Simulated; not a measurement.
# Rb2Cu6S4, r2SCAN: a self-consistent calculation at fixed positions

Program: an electronic-structure code (development build), plane waves with its own PAW datasets. The cell is a crystal's, with a point defect. It was generated, and needn't be a real material.

## Input

Lengths are in Å, energies in eV and positions fractional. Keys for the starting density, mixing and convergence are left out.

```yaml
crystal:
  lattice:
    - [-0.000101, 3.908964, 0.00283]
    - [7.415786, -1.954672, 0.0041]
    - [3.16249, -0.005642, -7.705486]
  atoms:
    - { symbol: Rb, position: [0.131379, 0.262801, 0.96007] }
    - { symbol: Rb, position: [0.856428, 0.735492, 0.055484] }
    - { symbol: Cu, position: [0.608508, 0.19144, 0.357369], spin: 1.0 }
    - { symbol: Cu, position: [0.389995, 0.794434, 0.642369], spin: 1.0 }
    - { symbol: Cu, position: [0.647861, 0.37413, 0.582577], spin: 1.0 }
    - { symbol: S, position: [0.294724, 0.626882, 0.434781] }
    - { symbol: Cu, position: [0.061771, 0.138428, 0.593325], spin: 1.0 }
    - { symbol: Cu, position: [0.930338, 0.863151, 0.39775], spin: 1.0 }
    - { symbol: S, position: [0.484683, 0.957476, 0.251835] }
    - { symbol: S, position: [0.545559, 0.052701, 0.74902] }
    - { symbol: Cu, position: [0.163334, 0.384358, 0.332096], spin: 1.0 }
    - { symbol: S, position: [0.768679, 0.618874, 0.704561] }
kpoints:
  mp_grid: { grid: [5, 3, 3], shift: [0.0, 0.0, 0.0] }
magnetization:
  spin_polarized: true
scf:
  occupations: { method: fermi_dirac }
hamiltonian:
  pseudopotentials: { kind: paw }
  xc: r2scan
basis:
  ecutwfc: 500
```

## Result

- Free energy: -49969.0322 eV per cell, -4164.0860 eV per atom (its zero depends on the PAW datasets)
- Energy extrapolated to zero smearing: -49968.9694 eV per cell
- Valence electrons: 156
- k-points at the start of the run: 23
- Spin: collinear, with every site's spin moment under 0.01 μB

Electrons near each atom are the smooth valence density's integral over a sphere (radii in Å: Rb 1.40, Cu 1.40, S 1.32). The spheres may overlap, only waves up to 11 Å⁻¹ are summed, and the values aren't ionic charges.

| Atom | Electrons |
|---|---|
| Rb 1 | 7.50 |
| Rb 2 | 7.50 |
| Cu 3 | 18.70 |
| Cu 4 | 18.72 |
| Cu 5 | 18.58 |
| S 6 | 5.44 |
| Cu 7 | 18.82 |
| Cu 8 | 18.74 |
| S 9 | 5.53 |
| S 10 | 5.51 |
| Cu 11 | 18.75 |
| S 12 | 5.49 |

Long-wave Fourier components of the smooth valence density, as its integral over the cell times exp(-iG·r), in electrons:

| h k l | d, Å | Re | Im |
|---|---|---|---|
| 0 0 1 | 7.708 | -68.7 | -5.31 |
| 0 1 0 | 6.862 | 9.78 | -17.5 |
| 0 1 1 | 6.491 | -14.8 | 14.0 |
| 0 1 -1 | 4.369 | 4.10 | 10.7 |
| 0 1 2 | 4.086 | 9.58 | -1.61 |
| 0 0 2 | 3.854 | 4.28 | 0.54 |
| 1 0 0 | 3.760 | 2.62 | 0.93 |
| 1 -1 0 | 3.759 | 2.95 | 2.67 |
| 0 2 1 | 3.698 | 23.6 | -18.0 |
| 1 -1 -1 | 3.528 | -0.76 | 4.49 |
| 1 0 1 | 3.525 | 4.15 | -13.8 |
| 0 2 0 | 3.431 | -31.8 | 21.6 |
| 1 0 -1 | 3.251 | 0.63 | 8.68 |
| 1 -1 1 | 3.247 | 3.61 | 0.69 |

This state isn't known to be the ground state.
